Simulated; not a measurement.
# Al2K2O4, PBE0: a self-consistent calculation at fixed positions

Program: an electronic-structure code (development build), plane waves with its own PAW datasets. The cell matches entry 2105208 of the Crystallography Open Database, at 1.020 times its volume per atom.

## Input

Lengths are in Å, energies in eV and positions fractional. Keys for the starting density, mixing and convergence are left out.

```yaml
crystal:
  lattice:
    - [0.0, 3.942911, 3.942911]
    - [3.942911, 0.0, 3.942911]
    - [3.942911, 3.942911, 0.0]
  atoms:
    - { symbol: Al, position: [0.125, 0.125, 0.125] }
    - { symbol: Al, position: [0.875, 0.875, 0.875] }
    - { symbol: K, position: [0.375, 0.375, 0.375] }
    - { symbol: K, position: [0.625, 0.625, 0.625] }
    - { symbol: O, position: [0.0, 0.0, 0.0] }
    - { symbol: O, position: [0.5, 0.0, 0.0] }
    - { symbol: O, position: [0.0, 0.0, 0.5] }
    - { symbol: O, position: [0.0, 0.5, 0.0] }
kpoints:
  mp_grid: { grid: [2, 2, 2], shift: [0, 0, 0] }
magnetization:
  spin_polarized: false
scf:
  occupations: { method: fermi_dirac }
hamiltonian:
  pseudopotentials: { kind: paw }
  xc: pbe0
basis:
  ecutwfc: 420
```

## Result

The hybrid ran on the mesh above. Its free energy and density were then corrected to a 4×4×4 mesh, by adding the change that a PBE run showed between the two meshes.

- Free energy: -6433.4538 eV per cell, -804.1817 eV per atom (its zero depends on the PAW datasets)
- Valence electrons: 48
- k-points at the start of the run: 3
- Spin: not polarised

Electrons near each atom are the smooth valence density's integral over a sphere (radii in Å: Al 1.40, K 1.40, O 0.95). The spheres may overlap, only waves up to 11 Å⁻¹ are summed, and the values aren't ionic charges.

| Atom | Electrons |
|---|---|
| Al 1 | 5.20 |
| Al 2 | 5.20 |
| K 3 | 7.80 |
| K 4 | 7.80 |
| O 5 | 5.89 |
| O 6 | 5.89 |
| O 7 | 5.89 |
| O 8 | 5.89 |

Long-wave Fourier components of the smooth valence density, as its integral over the cell times exp(-iG·r), in electrons:

| h k l | d, Å | Re | Im |
|---|---|---|---|
| 0 1 0 | 4.553 | 3.61 | 0.00 |
| 1 0 0 | 4.553 | 3.61 | 0.00 |
| 0 0 1 | 4.553 | 3.61 | 0.00 |
| 1 1 1 | 4.553 | -3.61 | 0.00 |
| 1 2 1 | 2.788 | -9.94 | 0.00 |
| 1 -1 0 | 2.788 | 9.94 | 0.00 |
| 2 1 1 | 2.788 | -9.94 | 0.00 |
| 0 1 -1 | 2.788 | 9.94 | 0.00 |
| 1 0 -1 | 2.788 | 9.94 | 0.00 |
| 1 1 2 | 2.788 | -9.94 | 0.00 |
| 1 2 0 | 2.378 | 13.1 | 0.00 |
| 1 -1 1 | 2.378 | -13.1 | 0.00 |
| 1 -1 -1 | 2.378 | -13.1 | 0.00 |
| 2 1 0 | 2.378 | 13.1 | 0.00 |

This state isn't known to be the ground state.
